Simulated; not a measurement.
# Ba3Pb2Br2O5, r2SCAN: a self-consistent calculation at fixed positions

Program: an electronic-structure code (development build), plane waves with its own PAW datasets. The cell is a known structure type with other elements put in, at an estimated volume. It was generated, and needn't be a real material.

## Input

Lengths are in Å, energies in eV and positions fractional. Keys for the starting density, mixing and convergence are left out.

```yaml
crystal:
  lattice:
    - [0.0, 4.371527, 0.0]
    - [4.371527, 0.0, 0.0]
    - [2.185764, 2.185764, -13.282883]
  atoms:
    - { symbol: Ba, position: [0.5, 0.5, 0.0] }
    - { symbol: Ba, position: [0.3448, 0.3448, 0.3104] }
    - { symbol: Ba, position: [0.6552, 0.6552, 0.6896] }
    - { symbol: Pb, position: [0.0794, 0.0794, 0.8412] }
    - { symbol: Pb, position: [0.9206, 0.9206, 0.1588] }
    - { symbol: Br, position: [0.2048, 0.2048, 0.5904] }
    - { symbol: Br, position: [0.7952, 0.7952, 0.4096] }
    - { symbol: O, position: [0.5896, 0.0896, 0.8208] }
    - { symbol: O, position: [0.0896, 0.5896, 0.8208] }
    - { symbol: O, position: [0.4104, 0.9104, 0.1792] }
    - { symbol: O, position: [0.9104, 0.4104, 0.1792] }
    - { symbol: O, position: [0.0, 0.0, 0.0] }
kpoints:
  mp_grid: { grid: [4, 4, 2], shift: [0.5, 0.5, 0.0] }
magnetization:
  spin_polarized: false
scf:
  occupations: { method: fermi_dirac }
  lower_state_search: "off"
hamiltonian:
  pseudopotentials: { kind: paw }
  xc: r2scan
basis:
  ecutwfc: 500
```

## Result

- Free energy: -50175.2972 eV per cell, -4181.2748 eV per atom (its zero depends on the PAW datasets)
- Energy extrapolated to zero smearing: -50175.2701 eV per cell
- Valence electrons: 102
- k-points at the start of the run: 12
- Spin: not polarised

Electrons near each atom are the smooth valence density's integral over a sphere (radii in Å: Ba 1.40, Pb 1.40, Br 1.40, O 0.95). The spheres may overlap, only waves up to 11 Å⁻¹ are summed, and the values aren't ionic charges.

| Atom | Electrons |
|---|---|
| Ba 1 | 7.28 |
| Ba 2 | 7.35 |
| Ba 3 | 7.35 |
| Pb 4 | 12.24 |
| Pb 5 | 12.24 |
| Br 6 | 6.14 |
| Br 7 | 6.14 |
| O 8 | 5.66 |
| O 9 | 5.66 |
| O 10 | 5.66 |
| O 11 | 5.66 |
| O 12 | 5.70 |

Long-wave Fourier components of the smooth valence density, as its integral over the cell times exp(-iG·r), in electrons:

| h k l | d, Å | Re | Im |
|---|---|---|---|
| 0 0 1 | 13.283 | 21.8 | 0.00 |
| 0 0 2 | 6.641 | -17.2 | 0.00 |
| 0 0 3 | 4.428 | -18.2 | 0.00 |
| 0 1 0 | 4.314 | 13.5 | 0.00 |
| 1 0 0 | 4.314 | 13.5 | 0.00 |
| 0 1 1 | 4.314 | 13.5 | 0.00 |
| 1 0 1 | 4.314 | 13.5 | 0.00 |
| 0 1 2 | 3.920 | 5.03 | 0.00 |
| 0 1 -1 | 3.920 | 5.03 | 0.00 |
| 1 0 2 | 3.920 | 5.03 | 0.00 |
| 1 0 -1 | 3.920 | 5.03 | 0.00 |
| 0 1 3 | 3.376 | -6.85 | 0.00 |
| 0 1 -2 | 3.376 | -6.85 | 0.00 |
| 1 0 3 | 3.376 | -6.85 | 0.00 |

This state isn't known to be the ground state.
